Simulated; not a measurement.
# Fe2Se8Lu4, r2SCAN: a self-consistent calculation at fixed positions

Program: an electronic-structure code (development build), plane waves with its own PAW datasets. The cell is a known structure type with other elements put in, then strained and with its atoms displaced. It was generated, and needn't be a real material.

## Input

Lengths are in Å, energies in eV and positions fractional. Keys for the starting density, mixing and convergence are left out.

```yaml
crystal:
  lattice:
    - [0.002822, 5.65998, 5.662742]
    - [5.656945, -0.004503, 5.670067]
    - [5.655295, 5.665655, -0.002853]
  atoms:
    - { symbol: Fe, position: [0.999388, 0.975659, 0.029888] }
    - { symbol: Fe, position: [0.248082, 0.260247, 0.284264] }
    - { symbol: Se, position: [0.346116, 0.385272, 0.35526] }
    - { symbol: Se, position: [0.328698, 0.901849, 0.901427] }
    - { symbol: Se, position: [0.344151, 0.358987, 0.894287] }
    - { symbol: Se, position: [0.888299, 0.374617, 0.866402] }
    - { symbol: Se, position: [0.873934, 0.383083, 0.357301] }
    - { symbol: Se, position: [0.863154, 0.893791, 0.911613] }
    - { symbol: Se, position: [0.359427, 0.869653, 0.398273] }
    - { symbol: Se, position: [0.911147, 0.849079, 0.366731] }
    - { symbol: Lu, position: [0.620237, 0.645993, 0.6354] }
    - { symbol: Lu, position: [0.071295, 0.704562, 0.620259] }
    - { symbol: Lu, position: [0.590293, 0.595062, 0.118821] }
    - { symbol: Lu, position: [0.602815, 0.120779, 0.627279] }
kpoints:
  mp_grid: { grid: [3, 3, 3], shift: [0.0, 0.0, 0.5] }
magnetization:
  spin_polarized: false
scf:
  occupations: { method: fermi_dirac, width: 0.0444 }
  lower_state_search: "off"
hamiltonian:
  pseudopotentials: { kind: paw }
  xc: r2scan
basis:
  ecutwfc: 500
```

## Result

- Free energy: -111783.6110 eV per cell, -7984.5436 eV per atom (its zero depends on the PAW datasets)
- Energy extrapolated to zero smearing: -111783.5751 eV per cell
- Valence electrons: 260
- k-points at the start of the run: 14
- Spin: not polarised

Electrons near each atom are the smooth valence density's integral over a sphere (radii in Å: Fe 1.40, Se 1.40, Lu 1.40). The spheres may overlap, only waves up to 11 Å⁻¹ are summed, and the values aren't ionic charges.

| Atom | Electrons |
|---|---|
| Fe 1 | 15.99 |
| Fe 2 | 15.97 |
| Se 3 | 15.71 |
| Se 4 | 15.29 |
| Se 5 | 14.98 |
| Se 6 | 15.10 |
| Se 7 | 15.01 |
| Se 8 | 15.16 |
| Se 9 | 15.14 |
| Se 10 | 15.41 |
| Lu 11 | 22.69 |
| Lu 12 | 22.96 |
| Lu 13 | 22.82 |
| Lu 14 | 22.68 |

Long-wave Fourier components of the smooth valence density, as its integral over the cell times exp(-iG·r), in electrons:

| h k l | d, Å | Re | Im |
|---|---|---|---|
| 0 1 0 | 6.544 | -8.29 | 23.1 |
| 0 0 1 | 6.541 | -13.0 | 9.73 |
| 1 1 1 | 6.537 | 0.36 | -24.3 |
| 1 0 0 | 6.532 | -7.38 | 7.03 |
| 1 1 0 | 5.668 | 3.76 | 3.76 |
| 1 0 1 | 5.665 | -10.4 | -2.07 |
| 0 1 1 | 5.655 | -9.11 | 4.31 |
| 0 1 -1 | 4.010 | 22.6 | -17.7 |
| 1 2 1 | 4.005 | 19.0 | 5.25 |
| 2 1 1 | 4.003 | 21.6 | 7.22 |
| 1 1 2 | 4.003 | 28.4 | -14.5 |
| 1 -1 0 | 4.002 | 31.7 | -18.4 |
| 1 0 -1 | 4.002 | 27.5 | 1.92 |
| 1 2 0 | 3.419 | 30.2 | 63.5 |

This state isn't known to be the ground state.
